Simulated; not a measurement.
# Ag2O2Ni, a composed functional: a self-consistent calculation at fixed positions

Program: an electronic-structure code (development build), plane waves with its own PAW datasets. The cell is strained, with displaced atoms. It was generated, and needn't be a real material.

## Input

Lengths are in Å, energies in eV and positions fractional. Keys for the starting density, mixing and convergence are left out.

```yaml
crystal:
  lattice:
    - [2.882873, 0.003572, -0.005409]
    - [-1.438343, 2.495362, -0.001427]
    - [-1.455307, 0.817454, 7.931959]
  atoms:
    - { symbol: Ag, position: [0.242875, 0.801108, 0.642464] }
    - { symbol: Ag, position: [0.707472, 0.17841, 0.35536] }
    - { symbol: O, position: [0.327339, 0.560002, 0.103177] }
    - { symbol: O, position: [0.590619, 0.411754, 0.867257] }
    - { symbol: Ni, position: [0.987825, 0.01805, 0.001021], spin: 2.0 }
kpoints:
  mp_grid: { grid: [4, 4, 1], shift: [0, 0, 0] }
magnetization:
  spin_polarized: true
scf:
  occupations: { method: gaussian, width: 0.0139 }
hamiltonian:
  pseudopotentials: { kind: paw }
  xc: { preset: r2scan0, exx: 0.149 }
basis:
  ecutwfc: 500
```

## Result

The hybrid ran on the mesh above. Its free energy and density were then corrected to a 7×7×3 mesh, by adding the change that an r2SCAN run showed between the two meshes.

- Free energy: -22184.7018 eV per cell, -4436.9404 eV per atom (its zero depends on the PAW datasets)
- Valence electrons: 68
- k-points at the start of the run: 10
- Spin: collinear
- Total spin moment of the cell: about 0.9 μB

Electrons near each atom are the smooth valence density's integral over a sphere (radii in Å: Ag 1.40, O 0.95, Ni 1.38). The spheres may overlap, only waves up to 11 Å⁻¹ are summed, and the values aren't ionic charges. The spin moments are the program's own, from other spheres that don't overlap.

| Atom | Electrons | Spin moment, μB |
|---|---|---|
| Ag 1 | 18.11 | 0.00 |
| Ag 2 | 18.08 | 0.01 |
| O 3 | 5.87 | 0.01 |
| O 4 | 5.72 | -0.01 |
| Ni 5 | 19.03 | 0.98 |

Long-wave Fourier components of the smooth valence density, as the integral over the cell of the density times exp(-iG·r), in electrons:

| h k l | d, Å | Re | Im |
|---|---|---|---|
| 0 0 1 | 7.931 | 3.51 | 0.54 |
| 0 0 2 | 3.965 | 9.11 | -0.10 |
| 0 0 3 | 2.643 | 28.4 | -1.17 |
| 1 0 0 | 2.485 | 4.70 | -0.81 |
| 0 1 0 | 2.484 | 13.3 | -1.45 |
| 1 -1 -1 | 2.481 | 16.7 | 2.83 |
| 1 0 -1 | 2.448 | -2.95 | -1.27 |
| 0 1 1 | 2.442 | -11.1 | -3.33 |
| 1 -1 0 | 2.440 | -6.51 | 0.77 |
| 0 1 -1 | 2.305 | 14.4 | -0.68 |
| 1 -1 -2 | 2.301 | 14.3 | 3.21 |
| 1 0 1 | 2.300 | 21.5 | 1.09 |
| 1 0 -2 | 2.217 | 34.8 | 4.04 |
| 0 1 2 | 2.208 | 29.2 | 0.54 |

This state isn't known to be the ground state. The atoms' spin moments are those before the correction to the finer mesh.
